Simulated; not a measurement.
# Sn2Te6Li4, a composed functional: a self-consistent calculation at fixed positions

Program: an electronic-structure code (development build), plane waves with its own PAW datasets. The cell is a known structure type with other elements put in, then strained and with its atoms displaced. It was generated, and needn't be a real material.

## Input

Lengths are in Å, energies in eV and positions fractional. Keys for the starting density, mixing and convergence are left out.

```yaml
crystal:
  lattice:
    - [-0.03724, 7.750482, 0.058983]
    - [6.784812, -3.907563, -0.073267]
    - [4.365856, -0.075107, -7.096405]
  atoms:
    - { symbol: Sn, position: [0.155328, 0.472728, 0.847554] }
    - { symbol: Sn, position: [0.333378, 0.49921, 0.320251] }
    - { symbol: Te, position: [0.1758, 0.181538, 0.758098] }
    - { symbol: Te, position: [0.991491, 0.192867, 0.262022] }
    - { symbol: Te, position: [0.552427, 0.892606, 0.710683] }
    - { symbol: Te, position: [0.322754, 0.865622, 0.222747] }
    - { symbol: Te, position: [0.827446, 0.511825, 0.76472] }
    - { symbol: Te, position: [0.696255, 0.53838, 0.24184] }
    - { symbol: Li, position: [0.479086, 0.099637, 0.852875] }
    - { symbol: Li, position: [0.62161, 0.128763, 0.352611] }
    - { symbol: Li, position: [0.786666, 0.742479, 0.904022] }
    - { symbol: Li, position: [0.990323, 0.744706, 0.39046] }
kpoints:
  mp_grid: { grid: [3, 3, 3], shift: [0.5, 0.5, 0.5] }
magnetization:
  spin_polarized: false
scf:
  occupations: { method: fermi_dirac }
  lower_state_search: "off"
hamiltonian:
  pseudopotentials: { kind: paw }
  xc: { exchange: { b88: 0.89, rpw86: 0.11 }, correlation: lyp }
basis:
  ecutwfc: 420
```

## Result

- Free energy: -54918.2798 eV per cell, -4576.5233 eV per atom (its zero depends on the PAW datasets)
- Energy extrapolated to zero smearing: -54918.2771 eV per cell
- Valence electrons: 136
- k-points at the start of the run: 14
- Spin: not polarised

Electrons near each atom are the smooth valence density's integral over a sphere (radii in Å: Sn 1.40, Te 1.40, Li 1.40). The spheres may overlap, only waves up to 11 Å⁻¹ are summed, and the values aren't ionic charges.

| Atom | Electrons |
|---|---|
| Sn 1 | 12.20 |
| Sn 2 | 12.24 |
| Te 3 | 14.13 |
| Te 4 | 14.14 |
| Te 5 | 14.19 |
| Te 6 | 14.27 |
| Te 7 | 14.20 |
| Te 8 | 14.25 |
| Li 9 | 2.79 |
| Li 10 | 2.83 |
| Li 11 | 2.91 |
| Li 12 | 2.83 |

Long-wave Fourier components of the smooth valence density, as its integral over the cell times exp(-iG·r), in electrons:

| h k l | d, Å | Re | Im |
|---|---|---|---|
| 0 0 1 | 7.067 | 2.61 | -1.40 |
| 1 -1 0 | 6.423 | -1.61 | 13.5 |
| 1 0 0 | 6.423 | 2.14 | -10.4 |
| 0 1 1 | 6.419 | 0.62 | 2.88 |
| 0 1 0 | 5.740 | -16.3 | -2.37 |
| 1 -1 -1 | 5.712 | -2.35 | 1.04 |
| 1 0 1 | 5.611 | 2.62 | 3.04 |
| 1 0 -1 | 4.197 | 8.46 | -7.18 |
| 1 -1 1 | 4.157 | -3.38 | -7.62 |
| 0 1 2 | 4.144 | 17.0 | -15.4 |
| 1 -2 -1 | 3.915 | 13.8 | -48.7 |
| 1 1 1 | 3.882 | -12.5 | -49.5 |
| 2 -1 0 | 3.875 | 41.4 | 1.15 |
| 0 1 -1 | 3.616 | -7.72 | -3.17 |

This state isn't known to be the ground state.
